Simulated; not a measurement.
# Sn4Ge8, r2SCAN: a self-consistent calculation at fixed positions

Program: an electronic-structure code (development build), plane waves with its own PAW datasets. The cell is disordered. It was generated, and needn't be a real material.

## Input

Lengths are in Å, energies in eV and positions fractional. Keys for the starting density, mixing and convergence are left out.

```yaml
crystal:
  lattice:
    - [6.394912, 1.069989, 1.509866]
    - [1.058409, 6.60784, 0.656435]
    - [-0.597258, -1.085196, 8.005797]
  atoms:
    - { symbol: Sn, position: [0.743159, 0.246671, 0.12265] }
    - { symbol: Sn, position: [0.510383, 0.812947, 0.882828] }
    - { symbol: Sn, position: [0.351003, 0.401636, 0.886097] }
    - { symbol: Sn, position: [0.886781, 0.664055, 0.160888] }
    - { symbol: Ge, position: [0.045422, 0.641396, 0.521219] }
    - { symbol: Ge, position: [0.587164, 0.687343, 0.497782] }
    - { symbol: Ge, position: [0.911613, 0.399002, 0.789783] }
    - { symbol: Ge, position: [0.342355, 0.665261, 0.217367] }
    - { symbol: Ge, position: [0.028138, 0.877172, 0.853029] }
    - { symbol: Ge, position: [0.276404, 0.148079, 0.188621] }
    - { symbol: Ge, position: [0.160099, 0.036321, 0.53253] }
    - { symbol: Ge, position: [0.70069, 0.062803, 0.625961] }
kpoints:
  mp_grid: { grid: [3, 3, 3], shift: [0.5, 0.0, 0.5] }
magnetization:
  spin_polarized: false
scf:
  occupations: { method: methfessel_paxton, width: 0.0135 }
  lower_state_search: "off"
hamiltonian:
  pseudopotentials: { kind: paw }
  xc: r2scan
basis:
  ecutwfc: 500
```

## Result

- Free energy: -58570.4168 eV per cell, -4880.8681 eV per atom (its zero depends on the PAW datasets)
- Energy extrapolated to zero smearing: -58570.4167 eV per cell
- Valence electrons: 168
- k-points at the start of the run: 14
- Spin: not polarised

Electrons near each atom are the smooth valence density's integral over a sphere (radii in Å: Sn 1.40, Ge 1.40). The spheres may overlap, only waves up to 11 Å⁻¹ are summed, and the values aren't ionic charges.

| Atom | Electrons |
|---|---|
| Sn 1 | 12.03 |
| Sn 2 | 12.09 |
| Sn 3 | 12.08 |
| Sn 4 | 12.05 |
| Ge 5 | 12.54 |
| Ge 6 | 12.52 |
| Ge 7 | 12.52 |
| Ge 8 | 12.57 |
| Ge 9 | 12.56 |
| Ge 10 | 12.48 |
| Ge 11 | 12.52 |
| Ge 12 | 12.52 |

Long-wave Fourier components of the smooth valence density, as its integral over the cell times exp(-iG·r), in electrons:

| h k l | d, Å | Re | Im |
|---|---|---|---|
| 0 0 1 | 7.993 | 5.54 | 8.97 |
| 0 1 0 | 6.315 | 0.03 | 18.2 |
| 1 0 0 | 6.204 | 7.81 | -3.16 |
| 1 1 0 | 5.451 | 1.04 | -5.26 |
| 1 0 1 | 5.320 | -17.9 | 7.67 |
| 0 1 -1 | 5.206 | -11.3 | -20.6 |
| 0 1 1 | 4.737 | -7.41 | -4.92 |
| 1 1 1 | 4.620 | -1.18 | 6.51 |
| 1 0 -1 | 4.567 | 5.11 | -10.8 |
| 1 1 -1 | 4.394 | 8.83 | 5.07 |
| 0 0 2 | 3.996 | -0.71 | -13.3 |
| 1 -1 0 | 3.822 | -3.23 | -2.72 |
| 1 -1 1 | 3.677 | -12.0 | -4.01 |
| 1 0 2 | 3.628 | 12.7 | -2.69 |

This state isn't known to be the ground state.
